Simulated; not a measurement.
# Si2Mo2NC, r2SCAN: a self-consistent calculation at fixed positions

Program: an electronic-structure code (development build), plane waves with its own PAW datasets. The cell is a known structure type with other elements put in, at an estimated volume. It was generated, and needn't be a real material.

## Input

Lengths are in Å, energies in eV and positions fractional. Keys for the starting density, mixing and convergence are left out.

```yaml
crystal:
  lattice:
    - [3.86204, 0.0, 0.0]
    - [0.0, 3.86204, 0.0]
    - [0.0, 0.0, 4.957624]
  atoms:
    - { symbol: Si, position: [0.5, 0.5, 0.2788] }
    - { symbol: Si, position: [0.5, 0.5, 0.7212] }
    - { symbol: Mo, position: [0.0, 0.5, 0.0] }
    - { symbol: Mo, position: [0.5, 0.0, 0.0] }
    - { symbol: "N", position: [0.0, 0.0, 0.5] }
    - { symbol: C, position: [0.0, 0.0, 0.0] }
kpoints:
  mp_grid: { grid: [5, 5, 4], shift: [0.0, 0.0, 0.5] }
magnetization:
  spin_polarized: false
scf:
  occupations: { method: gaussian, width: 0.0199 }
  lower_state_search: "off"
hamiltonian:
  pseudopotentials: { kind: paw }
  xc: r2scan
basis:
  ecutwfc: 500
```

## Result

- Free energy: -11839.6321 eV per cell, -1973.2720 eV per atom (its zero depends on the PAW datasets)
- Energy extrapolated to zero smearing: -11839.6321 eV per cell
- Valence electrons: 45
- k-points at the start of the run: 12
- Spin: not polarised

Electrons near each atom are the smooth valence density's integral over a sphere (radii in Å: Si 1.40, Mo 1.40, N 1.02, C 1.06). The spheres may overlap, only waves up to 11 Å⁻¹ are summed, and the values aren't ionic charges.

| Atom | Electrons |
|---|---|
| Si 1 | 4.14 |
| Si 2 | 4.14 |
| Mo 3 | 13.82 |
| Mo 4 | 13.82 |
| N 5 | 4.25 |
| C 6 | 4.44 |

Long-wave Fourier components of the smooth valence density, as its integral over the cell times exp(-iG·r), in electrons:

| h k l | d, Å | Re | Im |
|---|---|---|---|
| 0 0 1 | 4.958 | 20.2 | 0.00 |
| 0 1 0 | 3.862 | 3.03 | 0.00 |
| 1 0 0 | 3.862 | 3.03 | 0.00 |
| 0 1 1 | 3.047 | -0.63 | 0.00 |
| 0 1 -1 | 3.047 | -0.63 | 0.00 |
| 1 0 1 | 3.047 | -0.63 | 0.00 |
| 1 0 -1 | 3.047 | -0.63 | 0.00 |
| 1 1 0 | 2.731 | -7.12 | 0.00 |
| 1 -1 0 | 2.731 | -7.12 | 0.00 |
| 0 0 2 | 2.479 | 16.4 | 0.00 |
| 1 1 1 | 2.392 | -12.6 | 0.00 |
| 1 1 -1 | 2.392 | -12.6 | 0.00 |
| 1 -1 1 | 2.392 | -12.6 | 0.00 |
| 1 -1 -1 | 2.392 | -12.6 | 0.00 |

This state isn't known to be the ground state.
